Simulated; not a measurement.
# Th3N4, a composed functional: a self-consistent calculation at fixed positions

Program: an electronic-structure code (development build), plane waves with its own PAW datasets. The cell is a known structure type with other elements put in, at an estimated volume, with no exact symmetry. It was generated, and needn't be a real material.

## Input

Lengths are in Å, energies in eV and positions fractional. Keys for the starting density, mixing and convergence are left out.

```yaml
crystal:
  lattice:
    - [0.84778156, -1.80150646, -3.394059]
    - [0.0331483, 2.04876325, -3.42969244]
    - [9.12324703, 1.88063584, 3.34751081]
  atoms:
    - { symbol: Th, position: [0.23962, 0.201884, 0.667588] }
    - { symbol: Th, position: [0.782577, 0.806717, 0.333496] }
    - { symbol: "N", position: [0.127933, 0.159284, 0.412598] }
    - { symbol: "N", position: [0.86084, 0.866441, 0.589354] }
    - { symbol: Th, position: [0.008113, 0.982209, 0.997495] }
    - { symbol: "N", position: [0.389929, 0.393359, 0.171775] }
    - { symbol: "N", position: [0.601589, 0.63143, 0.827653] }
kpoints:
  mp_grid: { grid: [5, 5, 2], shift: [0.5, 0.5, 0.0] }
magnetization:
  spin_polarized: false
scf:
  occupations: { method: fermi_dirac }
  lower_state_search: "off"
hamiltonian:
  pseudopotentials: { kind: paw }
  xc: { exchange: { slater: 0.52, b88: 0.48 }, correlation: pbe }
basis:
  ecutwfc: 420
```

## Result

- Free energy: -40556.7798 eV per cell, -5793.8257 eV per atom (its zero depends on the PAW datasets)
- Energy extrapolated to zero smearing: -40556.7362 eV per cell
- Valence electrons: 56
- k-points at the start of the run: 26
- Spin: not polarised

Electrons near each atom are the smooth valence density's integral over a sphere (radii in Å: Th 1.40, N 1.02). The spheres may overlap, only waves up to 11 Å⁻¹ are summed, and the values aren't ionic charges.

| Atom | Electrons |
|---|---|
| Th 1 | 8.63 |
| Th 2 | 8.61 |
| N 3 | 4.82 |
| N 4 | 4.82 |
| Th 5 | 8.37 |
| N 6 | 4.57 |
| N 7 | 4.58 |

Long-wave Fourier components of the smooth valence density, as its integral over the cell times exp(-iG·r), in electrons:

| h k l | d, Å | Re | Im |
|---|---|---|---|
| 0 0 1 | 9.677 | -3.79 | 0.26 |
| 0 0 2 | 4.838 | -1.12 | 0.21 |
| 0 1 0 | 3.421 | 7.08 | 0.51 |
| 1 1 -1 | 3.408 | 4.49 | 0.29 |
| 1 0 0 | 3.373 | 5.15 | -0.31 |
| 1 1 0 | 3.365 | -4.10 | 1.11 |
| 0 1 -1 | 3.344 | -3.50 | 0.57 |
| 1 0 -1 | 3.291 | -4.06 | 0.24 |
| 0 0 3 | 3.225 | 6.75 | 0.06 |
| 0 1 1 | 3.119 | -3.95 | 1.48 |
| 1 0 1 | 3.089 | -2.89 | -1.02 |
| 1 1 -2 | 3.083 | -2.52 | 0.09 |
| 1 1 1 | 2.989 | 14.1 | -0.55 |
| 0 1 -2 | 2.952 | 12.1 | -0.13 |

This state isn't known to be the ground state.
